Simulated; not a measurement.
# F6CuSnCs2Se2Na2, PBE: a self-consistent calculation at fixed positions

Program: an electronic-structure code (development build), plane waves with its own PAW datasets. The cell is a stack of two films. It was generated, and needn't be a real material.

## Input

Lengths are in Å, energies in eV and positions fractional. Keys for the starting density, mixing and convergence are left out.

```yaml
crystal:
  lattice:
    - [5.275222, -0.000309, -0.037784]
    - [-0.000478, 8.106045, -0.083374]
    - [-0.06565, -0.09403, 8.876662]
  atoms:
    - { symbol: F, position: [0.108754, 0.017916, 0.042783] }
    - { symbol: F, position: [0.98677, 0.763068, 0.220372] }
    - { symbol: F, position: [0.504419, 0.857472, 0.168476] }
    - { symbol: F, position: [0.30784, 0.230025, 0.255433] }
    - { symbol: F, position: [0.407704, 0.489123, 0.058908] }
    - { symbol: F, position: [0.922187, 0.416305, 0.120306] }
    - { symbol: Cu, position: [0.669375, 0.139927, 0.144763] }
    - { symbol: Sn, position: [0.741604, 0.644909, 0.142741] }
    - { symbol: Cs, position: [0.310254, 0.298724, 0.823012] }
    - { symbol: Cs, position: [0.761034, 0.976616, 0.492435] }
    - { symbol: Se, position: [0.335203, 0.828536, 0.780602] }
    - { symbol: Se, position: [0.779237, 0.417514, 0.506408] }
    - { symbol: Na, position: [0.230813, 0.642649, 0.491849] }
    - { symbol: Na, position: [0.799864, 0.628607, 0.792163] }
kpoints:
  mp_grid: { grid: [4, 3, 2], shift: [0.0, 0.5, 0.0] }
magnetization:
  spin_polarized: false
scf:
  occupations: { method: fermi_dirac }
  lower_state_search: "off"
hamiltonian:
  pseudopotentials: { kind: paw }
  xc: pbe
basis:
  ecutwfc: 420
```

## Result

- Free energy: -42751.1090 eV per cell, -3053.6506 eV per atom (its zero depends on the PAW datasets)
- Energy extrapolated to zero smearing: -42750.9429 eV per cell
- Valence electrons: 143
- k-points at the start of the run: 14
- Spin: not polarised

Electrons near each atom are the smooth valence density's integral over a sphere (radii in Å: F 0.96, Cu 1.40, Sn 1.40, Cs 1.40, Se 1.40, Na 1.40). The spheres may overlap, only waves up to 11 Å⁻¹ are summed, and the values aren't ionic charges.

| Atom | Electrons |
|---|---|
| F 1 | 6.53 |
| F 2 | 6.82 |
| F 3 | 6.62 |
| F 4 | 6.54 |
| F 5 | 6.61 |
| F 6 | 6.62 |
| Cu 7 | 17.72 |
| Sn 8 | 12.67 |
| Cs 9 | 6.69 |
| Cs 10 | 6.68 |
| Se 11 | 14.77 |
| Se 12 | 14.79 |
| Na 13 | 8.17 |
| Na 14 | 8.22 |

Long-wave Fourier components of the smooth valence density, as its integral over the cell times exp(-iG·r), in electrons:

| h k l | d, Å | Re | Im |
|---|---|---|---|
| 0 0 1 | 8.874 | 18.8 | -23.2 |
| 0 1 0 | 8.105 | -8.29 | 8.92 |
| 0 1 -1 | 6.048 | 24.6 | 3.71 |
| 0 1 1 | 5.923 | -3.03 | -5.49 |
| 1 0 0 | 5.275 | -8.97 | 17.4 |
| 1 0 -1 | 4.564 | -30.6 | -1.80 |
| 1 0 1 | 4.506 | 13.4 | -3.91 |
| 0 0 2 | 4.437 | -7.45 | -34.3 |
| 1 -1 0 | 4.422 | -18.5 | -14.7 |
| 1 1 0 | 4.420 | -0.66 | -7.91 |
| 0 2 0 | 4.052 | -5.34 | -3.56 |
| 1 1 -1 | 3.994 | -26.0 | -6.89 |
| 1 -1 -1 | 3.959 | 12.6 | 0.50 |
| 1 -1 1 | 3.956 | 13.6 | -1.96 |

This state isn't known to be the ground state.
